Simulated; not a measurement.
# Lu2Sr2Cu2S6, PBE with spin-orbit coupling: a self-consistent calculation at fixed positions

Program: an electronic-structure code (development build), plane waves with its own PAW datasets. The cell matches entry 2021612 of the Crystallography Open Database, at 0.980 times its volume per atom.

## Input

Lengths are in Å, energies in eV and positions fractional. Keys for the starting density, mixing and convergence are left out.

```yaml
crystal:
  lattice:
    - [3.88502, 0.0, 0.0]
    - [1.94251, -6.432121, 0.0]
    - [0.0, 0.0, -9.953933]
  atoms:
    - { symbol: Lu, position: [0.0, 0.0, 0.0] }
    - { symbol: Lu, position: [0.0, 0.0, 0.5] }
    - { symbol: Sr, position: [0.74784, 0.50432, 0.75] }
    - { symbol: Sr, position: [0.25216, 0.49568, 0.25] }
    - { symbol: Cu, position: [0.47066, 0.05868, 0.75] }
    - { symbol: Cu, position: [0.52934, 0.94132, 0.25] }
    - { symbol: S, position: [0.36458, 0.27084, 0.9363] }
    - { symbol: S, position: [0.63542, 0.72916, 0.4363] }
    - { symbol: S, position: [0.63542, 0.72916, 0.0637] }
    - { symbol: S, position: [0.36458, 0.27084, 0.5637] }
    - { symbol: S, position: [0.0758, 0.8484, 0.75] }
    - { symbol: S, position: [0.9242, 0.1516, 0.25] }
kpoints:
  mp_grid: { grid: [5, 3, 2], shift: [0.5, 0.0, 0.0] }
magnetization:
  noncollinear: true
  spin_orbit: true
scf:
  occupations: { method: fermi_dirac, width: 0.0277 }
hamiltonian:
  pseudopotentials: { kind: paw_fr }
  xc: pbe
basis:
  ecutwfc: 420
```

## Result

- Free energy: -55272.2925 eV per cell, -4606.0244 eV per atom (its zero depends on the PAW datasets)
- Energy extrapolated to zero smearing: -55272.2925 eV per cell
- Valence electrons: 144
- k-points at the start of the run: 16
- Spin: spinor wavefunctions, with every site's spin moment under 0.01 μB

Electrons near each atom are the smooth valence density's integral over a sphere (radii in Å: Lu 1.40, Sr 1.40, Cu 1.40, S 1.32). The spheres may overlap, only waves up to 11 Å⁻¹ are summed, and the values aren't ionic charges.

| Atom | Electrons |
|---|---|
| Lu 1 | 22.95 |
| Lu 2 | 22.95 |
| Sr 3 | 8.01 |
| Sr 4 | 8.01 |
| Cu 5 | 18.84 |
| Cu 6 | 18.84 |
| S 7 | 5.45 |
| S 8 | 5.45 |
| S 9 | 5.45 |
| S 10 | 5.45 |
| S 11 | 5.54 |
| S 12 | 5.54 |

Long-wave Fourier components of the smooth valence density, as its integral over the cell times exp(-iG·r), in electrons:

| h k l | d, Å | Re | Im |
|---|---|---|---|
| 0 1 0 | 6.432 | 65.3 | 0.00 |
| 0 1 1 | 5.402 | 11.7 | 0.00 |
| 0 1 -1 | 5.402 | -11.7 | 0.00 |
| 0 0 2 | 4.977 | -2.19 | 0.00 |
| 0 1 2 | 3.936 | 15.4 | 0.00 |
| 0 1 -2 | 3.936 | 15.4 | 0.00 |
| 1 0 0 | 3.719 | 3.82 | 0.00 |
| 1 1 0 | 3.719 | 3.82 | 0.00 |
| 1 0 1 | 3.484 | 1.88 | 0.00 |
| 1 0 -1 | 3.484 | -1.88 | 0.00 |
| 1 1 1 | 3.484 | -1.88 | 0.00 |
| 1 1 -1 | 3.484 | 1.88 | 0.00 |
| 0 2 0 | 3.216 | 54.3 | 0.00 |
| 0 2 1 | 3.060 | 13.9 | 0.00 |

This state isn't known to be the ground state.
